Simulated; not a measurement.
# Ta2V4, a composed functional: a self-consistent calculation at fixed positions

Program: an electronic-structure code (development build), plane waves with its own PAW datasets. The cell matches entry 1527465 of the Crystallography Open Database, at 1.037 times its volume per atom.

## Input

Lengths are in Å, energies in eV and positions fractional. Keys for the starting density, mixing and convergence are left out.

```yaml
crystal:
  lattice:
    - [0.0, 3.623256, 3.623256]
    - [3.623256, 0.0, 3.623256]
    - [3.623256, 3.623256, 0.0]
  atoms:
    - { symbol: Ta, position: [0.0, 0.0, 0.0] }
    - { symbol: Ta, position: [0.25, 0.25, 0.25] }
    - { symbol: V, position: [0.625, 0.625, 0.625] }
    - { symbol: V, position: [0.125, 0.625, 0.625] }
    - { symbol: V, position: [0.625, 0.625, 0.125] }
    - { symbol: V, position: [0.625, 0.125, 0.625] }
kpoints:
  mp_grid: { grid: [4, 4, 4], shift: [0.0, 0.0, 0.0] }
magnetization:
  spin_polarized: false
scf:
  occupations: { method: methfessel_paxton, width: 0.198 }
  lower_state_search: "off"
hamiltonian:
  pseudopotentials: { kind: paw }
  xc:
    exchange: { pbe: { weight: 1.0, kappa: 1.076, mu: 0.1673 } }
    correlation: lda
basis:
  ecutwfc: 420
```

## Result

- Free energy: -31577.2253 eV per cell, -5262.8709 eV per atom (its zero depends on the PAW datasets)
- Energy extrapolated to zero smearing: -31577.2146 eV per cell
- Valence electrons: 78
- k-points at the start of the run: 8
- Spin: not polarised

Electrons near each atom are the smooth valence density's integral over a sphere (radii in Å: Ta 1.40, V 1.40). The spheres may overlap, only waves up to 11 Å⁻¹ are summed, and the values aren't ionic charges.

| Atom | Electrons |
|---|---|
| Ta 1 | 11.07 |
| Ta 2 | 11.07 |
| V 3 | 12.50 |
| V 4 | 12.50 |
| V 5 | 12.50 |
| V 6 | 12.50 |

Long-wave Fourier components of the smooth valence density, as its integral over the cell times exp(-iG·r), in electrons:

| h k l | d, Å | Re | Im |
|---|---|---|---|
| 0 0 1 | 4.184 | -5.45 | 5.45 |
| 0 1 0 | 4.184 | -5.45 | 5.45 |
| 1 0 0 | 4.184 | -5.45 | 5.45 |
| 1 1 1 | 4.184 | -5.45 | -5.45 |
| 0 1 -1 | 2.562 | 10.6 | 0.00 |
| 1 0 -1 | 2.562 | 10.6 | 0.00 |
| 1 1 2 | 2.562 | 10.6 | 0.00 |
| 1 2 1 | 2.562 | 10.6 | 0.00 |
| 1 -1 0 | 2.562 | 10.6 | 0.00 |
| 2 1 1 | 2.562 | 10.6 | 0.00 |
| 0 1 2 | 2.185 | 12.9 | 12.9 |
| 0 2 1 | 2.185 | 12.9 | 12.9 |
| 1 0 2 | 2.185 | 12.9 | 12.9 |
| 1 1 -1 | 2.185 | 12.9 | -12.9 |

This state isn't known to be the ground state.
